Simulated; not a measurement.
# S4Ni2Er4, PBE: a self-consistent calculation at fixed positions

Program: an electronic-structure code (development build), plane waves with its own PAW datasets. The cell is disordered. It was generated, and needn't be a real material.

## Input

Lengths are in Å, energies in eV and positions fractional. Keys for the starting density, mixing and convergence are left out.

```yaml
crystal:
  lattice:
    - [5.64507, -1.497349, -0.590473]
    - [0.023487, 5.66302, -0.120429]
    - [0.352281, -0.297528, 5.832151]
  atoms:
    - { symbol: S, position: [0.695726, 0.530286, 0.17305] }
    - { symbol: S, position: [0.981394, 0.128326, 0.175854] }
    - { symbol: S, position: [0.339437, 0.311765, 0.140035] }
    - { symbol: S, position: [0.750526, 0.835381, 0.965269] }
    - { symbol: Ni, position: [0.486292, 0.057481, 0.896008] }
    - { symbol: Ni, position: [0.018176, 0.467649, 0.990125] }
    - { symbol: Er, position: [0.302395, 0.852011, 0.27214] }
    - { symbol: Er, position: [0.800427, 0.91896, 0.527188] }
    - { symbol: Er, position: [0.189877, 0.403304, 0.557291] }
    - { symbol: Er, position: [0.688606, 0.40648, 0.63275] }
kpoints:
  mp_grid: { grid: [3, 4, 3], shift: [0.5, 0.5, 0.0] }
magnetization:
  spin_polarized: false
scf:
  occupations: { method: fermi_dirac }
  lower_state_search: "off"
hamiltonian:
  pseudopotentials: { kind: paw }
  xc: pbe
basis:
  ecutwfc: 420
```

## Result

- Free energy: -63630.9279 eV per cell, -6363.0928 eV per atom (its zero depends on the PAW datasets)
- Energy extrapolated to zero smearing: -63629.9549 eV per cell
- Valence electrons: 148
- k-points at the start of the run: 18
- Spin: not polarised

Electrons near each atom are the smooth valence density's integral over a sphere (radii in Å: S 1.32, Ni 1.38, Er 1.40). The spheres may overlap, only waves up to 11 Å⁻¹ are summed, and the values aren't ionic charges.

| Atom | Electrons |
|---|---|
| S 1 | 5.69 |
| S 2 | 5.87 |
| S 3 | 5.81 |
| S 4 | 5.69 |
| Ni 5 | 17.67 |
| Ni 6 | 17.81 |
| Er 7 | 20.16 |
| Er 8 | 20.30 |
| Er 9 | 20.25 |
| Er 10 | 20.30 |

Long-wave Fourier components of the smooth valence density, as its integral over the cell times exp(-iG·r), in electrons:

| h k l | d, Å | Re | Im |
|---|---|---|---|
| 0 0 1 | 5.828 | -10.9 | 5.33 |
| 1 0 0 | 5.678 | 0.23 | 2.47 |
| 0 1 0 | 5.468 | -4.86 | -8.82 |
| 1 -1 0 | 4.553 | -20.5 | 5.73 |
| 1 0 -1 | 4.170 | 20.9 | -3.65 |
| 0 1 -1 | 4.161 | -17.5 | 11.0 |
| 1 0 1 | 3.971 | -26.6 | -14.0 |
| 0 1 1 | 3.834 | 23.7 | -14.4 |
| 1 -1 1 | 3.639 | -27.0 | -11.8 |
| 1 -1 -1 | 3.539 | -30.8 | -15.3 |
| 1 1 0 | 3.521 | -24.4 | 3.96 |
| 1 1 -1 | 3.131 | -5.39 | 2.46 |
| 0 0 2 | 2.914 | 24.7 | -15.1 |
| 1 1 1 | 2.909 | -36.0 | -25.8 |

This state isn't known to be the ground state.
